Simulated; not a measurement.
# Ni2Bi2, PBE: a self-consistent calculation at fixed positions

Program: an electronic-structure code (development build), plane waves with its own PAW datasets. The cell is a known structure type with other elements put in, at an estimated volume. It was generated, and needn't be a real material.

## Input

Lengths are in Å, energies in eV and positions fractional. Keys for the starting density, mixing and convergence are left out.

```yaml
crystal:
  lattice:
    - [4.122937, 0.0, 0.0]
    - [-2.061469, 3.570571, 0.0]
    - [0.0, 0.0, 5.374094]
  atoms:
    - { symbol: Ni, position: [0.0, 0.0, 0.0] }
    - { symbol: Ni, position: [0.0, 0.0, 0.5] }
    - { symbol: Bi, position: [0.3333, 0.6667, 0.25] }
    - { symbol: Bi, position: [0.6666, 0.3333, 0.75] }
kpoints:
  mp_grid: { grid: [5, 5, 4], shift: [0.0, 0.0, 0.0] }
magnetization:
  spin_polarized: false
scf:
  occupations: { method: fermi_dirac, width: 0.031 }
  lower_state_search: "off"
hamiltonian:
  pseudopotentials: { kind: paw }
  xc: pbe
basis:
  ecutwfc: 420
```

## Result

- Free energy: -36472.5953 eV per cell, -9118.1488 eV per atom (its zero depends on the PAW datasets)
- Energy extrapolated to zero smearing: -36472.5872 eV per cell
- Valence electrons: 66
- k-points at the start of the run: 27
- Spin: not polarised

Electrons near each atom are the smooth valence density's integral over a sphere (radii in Å: Ni 1.38, Bi 1.40). The spheres may overlap, only waves up to 11 Å⁻¹ are summed, and the values aren't ionic charges.

| Atom | Electrons |
|---|---|
| Ni 1 | 17.69 |
| Ni 2 | 17.69 |
| Bi 3 | 12.91 |
| Bi 4 | 12.91 |

Long-wave Fourier components of the smooth valence density, as its integral over the cell times exp(-iG·r), in electrons:

| h k l | d, Å | Re | Im |
|---|---|---|---|
| 0 1 0 | 3.571 | 20.1 | 0.00 |
| 1 0 0 | 3.571 | 20.1 | 0.00 |
| 1 -1 0 | 3.571 | 20.1 | 0.00 |
| 0 1 1 | 2.974 | 13.5 | 0.00 |
| 0 1 -1 | 2.974 | -13.5 | 0.00 |
| 1 0 1 | 2.974 | -13.5 | 0.00 |
| 1 0 -1 | 2.974 | 13.5 | 0.00 |
| 1 -1 1 | 2.974 | 13.5 | 0.00 |
| 1 -1 -1 | 2.974 | -13.5 | 0.00 |
| 0 0 2 | 2.687 | 11.9 | 0.00 |
| 0 1 2 | 2.147 | 27.1 | 0.00 |
| 0 1 -2 | 2.147 | 27.1 | 0.00 |
| 1 0 2 | 2.147 | 27.1 | 0.00 |
| 1 0 -2 | 2.147 | 27.1 | 0.00 |

This state isn't known to be the ground state.
